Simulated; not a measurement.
# CeAu2Mg, PBE: a self-consistent calculation at fixed positions

Program: an electronic-structure code (development build), plane waves with its own PAW datasets. The cell is a known structure type with other elements put in, then strained and with its atoms displaced. It was generated, and needn't be a real material.

## Input

Lengths are in Å, energies in eV and positions fractional. Keys for the starting density, mixing and convergence are left out.

```yaml
crystal:
  lattice:
    - [0.086445, 3.66309, 3.635068]
    - [3.722512, 0.011654, 3.709859]
    - [3.597029, 3.612398, 0.137137]
  atoms:
    - { symbol: Ce, position: [0.988638, 0.971067, 0.052198] }
    - { symbol: Au, position: [0.319043, 0.19345, 0.277639] }
    - { symbol: Au, position: [0.764758, 0.775129, 0.693302] }
    - { symbol: Mg, position: [0.500562, 0.49716, 0.516152] }
kpoints:
  mp_grid: { grid: [4, 4, 5], shift: [0.5, 0.0, 0.0] }
magnetization:
  spin_polarized: false
scf:
  occupations: { method: fermi_dirac }
  lower_state_search: "off"
hamiltonian:
  pseudopotentials: { kind: paw }
  xc: pbe
basis:
  ecutwfc: 420
```

## Result

- Free energy: -34800.0751 eV per cell, -8700.0188 eV per atom (its zero depends on the PAW datasets)
- Energy extrapolated to zero smearing: -34799.9433 eV per cell
- Valence electrons: 60
- k-points at the start of the run: 40
- Spin: not polarised

Electrons near each atom are the smooth valence density's integral over a sphere (radii in Å: Ce 1.40, Au 1.40, Mg 1.40). The spheres may overlap, only waves up to 11 Å⁻¹ are summed, and the values aren't ionic charges.

| Atom | Electrons |
|---|---|
| Ce 1 | 9.41 |
| Au 2 | 17.85 |
| Au 3 | 17.89 |
| Mg 4 | 8.82 |

Long-wave Fourier components of the smooth valence density, as its integral over the cell times exp(-iG·r), in electrons:

| h k l | d, Å | Re | Im |
|---|---|---|---|
| 1 1 1 | 4.267 | 4.33 | -0.20 |
| 0 1 0 | 4.248 | 6.40 | 1.89 |
| 1 0 0 | 4.132 | -5.89 | 1.82 |
| 0 0 1 | 4.055 | -9.05 | -2.10 |
| 1 0 1 | 3.631 | -10.8 | 1.87 |
| 0 1 1 | 3.612 | -13.0 | -6.68 |
| 1 1 0 | 3.599 | -13.1 | 6.06 |
| 1 2 1 | 2.628 | 30.5 | 0.44 |
| 2 1 1 | 2.579 | 27.7 | -6.85 |
| 1 -1 0 | 2.576 | 26.9 | -6.98 |
| 1 1 2 | 2.546 | 27.3 | -2.16 |
| 0 1 -1 | 2.534 | 26.3 | 2.46 |
| 1 0 -1 | 2.478 | 27.1 | -4.85 |
| 0 2 1 | 2.218 | -7.63 | -0.69 |

This state isn't known to be the ground state.
